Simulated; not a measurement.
# I2O2Cl, PBE: a self-consistent calculation at fixed positions

Program: an electronic-structure code (development build), plane waves with its own PAW datasets. The cell is a crystal's, with a point defect. It was generated, and needn't be a real material.

## Input

Lengths are in Å, energies in eV and positions fractional. Keys for the starting density, mixing and convergence are left out.

```yaml
crystal:
  lattice:
    - [4.16444, -0.068311, -0.082506]
    - [-0.059203, 3.419737, -0.089434]
    - [-0.163998, -0.205116, 8.138892]
  atoms:
    - { symbol: I, position: [0.960839, 0.477372, 0.117288] }
    - { symbol: I, position: [0.449057, 0.952743, 0.868236] }
    - { symbol: O, position: [0.009581, 0.94844, 0.968044] }
    - { symbol: O, position: [0.513224, 0.485081, 0.019443] }
    - { symbol: Cl, position: [0.519983, 0.516038, 0.644886] }
kpoints:
  mp_grid: { grid: [4, 5, 3], shift: [0.0, 0.0, 0.0] }
magnetization:
  spin_polarized: false
scf:
  occupations: { method: fermi_dirac }
  lower_state_search: "off"
hamiltonian:
  pseudopotentials: { kind: paw }
  xc: pbe
basis:
  ecutwfc: 420
```

## Result

- Free energy: -17229.3320 eV per cell, -3445.8664 eV per atom (its zero depends on the PAW datasets)
- Energy extrapolated to zero smearing: -17229.2808 eV per cell
- Valence electrons: 53
- k-points at the start of the run: 31
- Spin: not polarised

Electrons near each atom are the smooth valence density's integral over a sphere (radii in Å: I 1.40, O 0.95, Cl 1.28). The spheres may overlap, only waves up to 11 Å⁻¹ are summed, and the values aren't ionic charges.

| Atom | Electrons |
|---|---|
| I 1 | 15.32 |
| I 2 | 15.38 |
| O 3 | 5.74 |
| O 4 | 5.76 |
| Cl 5 | 6.30 |

Long-wave Fourier components of the smooth valence density, as its integral over the cell times exp(-iG·r), in electrons:

| h k l | d, Å | Re | Im |
|---|---|---|---|
| 0 0 1 | 8.126 | 29.4 | 6.43 |
| 1 0 0 | 4.160 | -4.46 | -0.12 |
| 0 0 2 | 4.063 | 8.46 | -3.97 |
| 1 0 -1 | 3.767 | -0.76 | 17.2 |
| 1 0 1 | 3.642 | 7.79 | -18.0 |
| 0 1 0 | 3.415 | -4.68 | 3.14 |
| 0 1 -1 | 3.209 | 5.01 | -11.2 |
| 0 1 1 | 3.091 | -2.72 | 14.2 |
| 1 0 -2 | 2.969 | -3.66 | 13.3 |
| 1 0 2 | 2.848 | 8.08 | -12.1 |
| 0 0 3 | 2.708 | -2.81 | 0.28 |
| 1 -1 0 | 2.686 | -7.37 | -3.41 |
| 0 1 -2 | 2.684 | 2.99 | -22.5 |
| 1 1 0 | 2.595 | -4.78 | -7.85 |

This state isn't known to be the ground state.
